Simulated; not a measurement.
# IrAg2, r2SCAN: a self-consistent calculation at fixed positions

Program: an electronic-structure code (development build), plane waves with its own PAW datasets. The cell is a known structure type with other elements put in, at an estimated volume. It was generated, and needn't be a real material.

## Input

Lengths are in Å, energies in eV and positions fractional. Keys for the starting density, mixing and convergence are left out.

```yaml
crystal:
  lattice:
    - [0.0, 3.443424, 0.0]
    - [3.443424, 0.0, 0.0]
    - [1.721712, 1.721712, -4.1813]
  atoms:
    - { symbol: Ir, position: [0.0, 0.0, 0.0] }
    - { symbol: Ag, position: [0.33, 0.33, 0.34] }
    - { symbol: Ag, position: [0.67, 0.67, 0.66] }
kpoints:
  mp_grid: { grid: [6, 6, 4], shift: [0.0, 0.0, 0.0] }
magnetization:
  spin_polarized: false
scf:
  occupations: { method: cold, width: 0.1228 }
  lower_state_search: "off"
hamiltonian:
  pseudopotentials: { kind: paw }
  xc: r2scan
basis:
  ecutwfc: 500
```

## Result

- Free energy: -27154.6178 eV per cell, -9051.5393 eV per atom (its zero depends on the PAW datasets)
- Energy extrapolated to zero smearing: -27154.6204 eV per cell
- Valence electrons: 55
- k-points at the start of the run: 47
- Spin: not polarised

Electrons near each atom are the smooth valence density's integral over a sphere (radii in Å: Ir 1.40, Ag 1.40). The spheres may overlap, only waves up to 11 Å⁻¹ are summed, and the values aren't ionic charges.

| Atom | Electrons |
|---|---|
| Ir 1 | 15.79 |
| Ag 2 | 18.23 |
| Ag 3 | 18.23 |

Long-wave Fourier components of the smooth valence density, as its integral over the cell times exp(-iG·r), in electrons:

| h k l | d, Å | Re | Im |
|---|---|---|---|
| 0 0 1 | 4.181 | -3.50 | 0.00 |
| 0 1 0 | 3.184 | -2.13 | 0.00 |
| 0 1 1 | 3.184 | -2.13 | 0.00 |
| 1 0 0 | 3.184 | -2.13 | 0.00 |
| 1 0 1 | 3.184 | -2.13 | 0.00 |
| 1 1 1 | 2.435 | 28.9 | 0.00 |
| 1 -1 0 | 2.435 | 28.9 | 0.00 |
| 0 1 2 | 2.167 | 25.0 | 0.00 |
| 0 1 -1 | 2.167 | 25.1 | 0.00 |
| 1 0 2 | 2.167 | 25.0 | 0.00 |
| 1 0 -1 | 2.167 | 25.1 | 0.00 |
| 1 1 0 | 2.104 | -3.35 | 0.00 |
| 1 1 2 | 2.104 | -3.36 | 0.00 |
| 1 -1 1 | 2.104 | -3.35 | 0.00 |

This state isn't known to be the ground state.
